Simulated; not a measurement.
# AlF6Rb2Ca, a composed functional: a self-consistent calculation at fixed positions

Program: an electronic-structure code (development build), plane waves with its own PAW datasets. The cell is a known structure type with other elements put in, at an estimated volume. It was generated, and needn't be a real material.

## Input

Lengths are in Å, energies in eV and positions fractional. Keys for the starting density, mixing and convergence are left out.

```yaml
crystal:
  lattice:
    - [0.0, 4.441621, 4.441621]
    - [4.441621, 0.0, 4.441621]
    - [4.441621, 4.441621, 0.0]
  atoms:
    - { symbol: Al, position: [0.0, 0.0, 0.0] }
    - { symbol: F, position: [0.7843, 0.2157, 0.2157] }
    - { symbol: F, position: [0.2157, 0.7843, 0.2157] }
    - { symbol: F, position: [0.2157, 0.7843, 0.7843] }
    - { symbol: F, position: [0.7843, 0.2157, 0.7843] }
    - { symbol: F, position: [0.2157, 0.2157, 0.7843] }
    - { symbol: F, position: [0.7843, 0.7843, 0.2157] }
    - { symbol: Rb, position: [0.25, 0.25, 0.25] }
    - { symbol: Rb, position: [0.75, 0.75, 0.75] }
    - { symbol: Ca, position: [0.5, 0.5, 0.5] }
kpoints:
  mp_grid: { grid: [2, 2, 2], shift: [0, 0, 0] }
magnetization:
  spin_polarized: false
scf:
  occupations: { method: fermi_dirac, width: 0.0821 }
hamiltonian:
  pseudopotentials: { kind: paw }
  xc:
    exchange: pbe
    correlation: pbe
    exx: [{ coeff: 0.297, omega: 1.167 }, { coeff: 0.072 }]
basis:
  ecutwfc: 420
```

## Result

The hybrid ran on the mesh above. Its free energy and density were then corrected to a 4×4×4 mesh, by adding the change that a PBE run showed between the two meshes.

- Free energy: -13755.0120 eV per cell, -1375.5012 eV per atom (its zero depends on the PAW datasets)
- Valence electrons: 73
- k-points at the start of the run: 3
- Spin: not polarised

Electrons near each atom are the smooth valence density's integral over a sphere (radii in Å: Al 1.40, F 0.96, Rb 1.40, Ca 1.40). The spheres may overlap, only waves up to 11 Å⁻¹ are summed, and the values aren't ionic charges.

| Atom | Electrons |
|---|---|
| Al 1 | 3.24 |
| F 2 | 6.75 |
| F 3 | 6.75 |
| F 4 | 6.75 |
| F 5 | 6.75 |
| F 6 | 6.75 |
| F 7 | 6.75 |
| Rb 8 | 7.46 |
| Rb 9 | 7.46 |
| Ca 10 | 8.25 |

Long-wave Fourier components of the smooth valence density, as its integral over the cell times exp(-iG·r), in electrons:

| h k l | d, Å | Re | Im |
|---|---|---|---|
| 0 0 1 | 5.129 | 2.25 | 0.00 |
| 0 1 0 | 5.129 | 2.25 | 0.00 |
| 1 0 0 | 5.129 | 2.25 | 0.00 |
| 1 1 1 | 5.129 | 2.25 | 0.00 |
| 0 1 1 | 4.442 | 10.1 | 0.00 |
| 1 0 1 | 4.442 | 10.1 | 0.00 |
| 1 1 0 | 4.442 | 10.1 | 0.00 |
| 0 1 -1 | 3.141 | 5.70 | 0.00 |
| 1 0 -1 | 3.141 | 5.70 | 0.00 |
| 1 1 2 | 3.141 | 5.70 | 0.00 |
| 1 2 1 | 3.141 | 5.70 | 0.00 |
| 1 -1 0 | 3.141 | 5.70 | 0.00 |
| 2 1 1 | 3.141 | 5.70 | 0.00 |
| 0 1 2 | 2.678 | -6.70 | 0.00 |

This state isn't known to be the ground state.
